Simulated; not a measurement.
# Na8Sb8, r2SCAN: a self-consistent calculation at fixed positions

Program: an electronic-structure code (development build), plane waves with its own PAW datasets. The cell is a slab in vacuum. It was generated, and needn't be a real material.

## Input

Lengths are in Å, energies in eV and positions fractional. Keys for the starting density, mixing and convergence are left out.

```yaml
crystal:
  lattice:
    - [9.375207, 0.0, 0.0]
    - [-0.764221, 11.125262, 0.0]
    - [0.0, 0.0, 12.746906]
  atoms:
    - { symbol: Na, position: [0.891865, 0.299381, 0.191566] }
    - { symbol: Na, position: [0.254053, 0.158339, 0.086554] }
    - { symbol: Na, position: [0.688526, 0.649154, 0.167065] }
    - { symbol: Na, position: [0.249778, 0.799307, 0.24926] }
    - { symbol: Na, position: [0.579927, 0.002611, 0.187634] }
    - { symbol: Na, position: [0.289624, 0.435476, 0.32803] }
    - { symbol: Na, position: [0.937931, 0.950408, 0.188991] }
    - { symbol: Na, position: [0.25614, 0.529517, 0.044188] }
    - { symbol: Sb, position: [0.568495, 0.271175, 0.315594] }
    - { symbol: Sb, position: [0.10742, 0.186341, 0.323922] }
    - { symbol: Sb, position: [0.971544, 0.722071, 0.037299] }
    - { symbol: Sb, position: [0.429638, 0.802515, 0.04052] }
    - { symbol: Sb, position: [0.364275, 0.072972, 0.343023] }
    - { symbol: Sb, position: [0.510303, 0.366596, 0.122035] }
    - { symbol: Sb, position: [0.175942, 0.883807, 0.019897] }
    - { symbol: Sb, position: [0.018991, 0.582564, 0.232962] }
kpoints:
  mp_grid: { grid: [2, 2, 1], shift: [0.0, 0.0, 0.0] }
magnetization:
  spin_polarized: false
scf:
  occupations: { method: fermi_dirac, width: 0.0199 }
  lower_state_search: "off"
hamiltonian:
  pseudopotentials: { kind: paw }
  xc: r2scan
basis:
  ecutwfc: 500
```

## Result

- Free energy: -63902.1065 eV per cell, -3993.8817 eV per atom (its zero depends on the PAW datasets)
- Energy extrapolated to zero smearing: -63902.0977 eV per cell
- Valence electrons: 192
- k-points at the start of the run: 4
- Spin: not polarised

Electrons near each atom are the smooth valence density's integral over a sphere (radii in Å: Na 1.40, Sb 1.40). The spheres may overlap, only waves up to 11 Å⁻¹ are summed, and the values aren't ionic charges.

| Atom | Electrons |
|---|---|
| Na 1 | 8.18 |
| Na 2 | 8.18 |
| Na 3 | 8.15 |
| Na 4 | 8.23 |
| Na 5 | 8.22 |
| Na 6 | 8.17 |
| Na 7 | 8.18 |
| Na 8 | 8.16 |
| Sb 9 | 13.05 |
| Sb 10 | 13.06 |
| Sb 11 | 13.15 |
| Sb 12 | 13.13 |
| Sb 13 | 13.07 |
| Sb 14 | 13.08 |
| Sb 15 | 13.25 |
| Sb 16 | 13.04 |

Long-wave Fourier components of the smooth valence density, as its integral over the cell times exp(-iG·r), in electrons:

| h k l | d, Å | Re | Im |
|---|---|---|---|
| 0 0 1 | 12.747 | 60.1 | -127 |
| 0 1 0 | 11.125 | 7.36 | 0.30 |
| 1 0 0 | 9.353 | -2.48 | -43.7 |
| 0 1 1 | 8.382 | -21.5 | 40.9 |
| 0 1 -1 | 8.382 | 17.4 | 42.8 |
| 1 0 1 | 7.541 | -13.6 | -8.08 |
| 1 0 -1 | 7.541 | 23.4 | -13.3 |
| 1 -1 0 | 7.414 | -7.92 | -38.4 |
| 1 1 0 | 6.929 | -1.61 | 8.71 |
| 1 -1 1 | 6.409 | -27.0 | -7.91 |
| 1 -1 -1 | 6.409 | 16.1 | -16.0 |
| 0 0 2 | 6.373 | -22.3 | -28.3 |
| 1 1 1 | 6.088 | 22.8 | 11.7 |
| 1 1 -1 | 6.088 | 7.34 | -4.62 |

This state isn't known to be the ground state.
